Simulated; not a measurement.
# Bi2Os4, a composed functional: a self-consistent calculation at fixed positions

Program: an electronic-structure code (development build), plane waves with its own PAW datasets. The cell is a known structure type with other elements put in, then strained and with its atoms displaced. It was generated, and needn't be a real material.

## Input

Lengths are in Å, energies in eV and positions fractional. Keys for the starting density, mixing and convergence are left out.

```yaml
crystal:
  lattice:
    - [0.096948, 3.873208, 3.885848]
    - [4.060255, 0.021281, 3.961515]
    - [4.020973, 3.909593, 0.060564]
  atoms:
    - { symbol: Bi, position: [0.984957, 0.006495, 0.014574] }
    - { symbol: Bi, position: [0.22893, 0.247579, 0.263396] }
    - { symbol: Os, position: [0.611743, 0.637846, 0.628028] }
    - { symbol: Os, position: [0.104422, 0.646166, 0.619831] }
    - { symbol: Os, position: [0.622444, 0.624305, 0.09468] }
    - { symbol: Os, position: [0.616251, 0.14531, 0.609091] }
kpoints:
  mp_grid: { grid: [4, 4, 4], shift: [0.5, 0.0, 0.0] }
magnetization:
  spin_polarized: false
scf:
  occupations: { method: fermi_dirac }
  lower_state_search: "off"
hamiltonian:
  pseudopotentials: { kind: paw }
  xc: { exchange: r2scan, correlation: pbe }
basis:
  ecutwfc: 500
```

## Result

- Free energy: -70393.6706 eV per cell, -11732.2784 eV per atom (its zero depends on the PAW datasets)
- Energy extrapolated to zero smearing: -70393.5349 eV per cell
- Valence electrons: 94
- k-points at the start of the run: 32
- Spin: not polarised

Electrons near each atom are the smooth valence density's integral over a sphere (radii in Å: Bi 1.40, Os 1.40). The spheres may overlap, only waves up to 11 Å⁻¹ are summed, and the values aren't ionic charges.

| Atom | Electrons |
|---|---|
| Bi 1 | 12.70 |
| Bi 2 | 12.69 |
| Os 3 | 14.73 |
| Os 4 | 14.75 |
| Os 5 | 14.76 |
| Os 6 | 14.72 |

Long-wave Fourier components of the smooth valence density, as its integral over the cell times exp(-iG·r), in electrons:

| h k l | d, Å | Re | Im |
|---|---|---|---|
| 1 1 1 | 4.595 | -4.54 | -9.23 |
| 0 1 0 | 4.563 | -5.59 | 6.74 |
| 0 0 1 | 4.503 | -6.88 | 6.30 |
| 1 0 0 | 4.448 | -5.31 | 7.39 |
| 0 1 1 | 3.990 | -4.28 | -0.73 |
| 1 1 0 | 3.892 | 1.21 | -0.94 |
| 1 0 1 | 3.880 | -1.67 | -0.69 |
| 1 2 1 | 2.835 | 14.4 | 2.67 |
| 1 1 2 | 2.803 | 15.0 | -2.51 |
| 1 -1 0 | 2.761 | 14.4 | -0.46 |
| 0 1 -1 | 2.754 | 14.3 | 2.66 |
| 2 1 1 | 2.742 | 13.8 | 2.46 |
| 1 0 -1 | 2.739 | 13.9 | 3.93 |
| 1 2 2 | 2.427 | 17.2 | -14.8 |

This state isn't known to be the ground state.
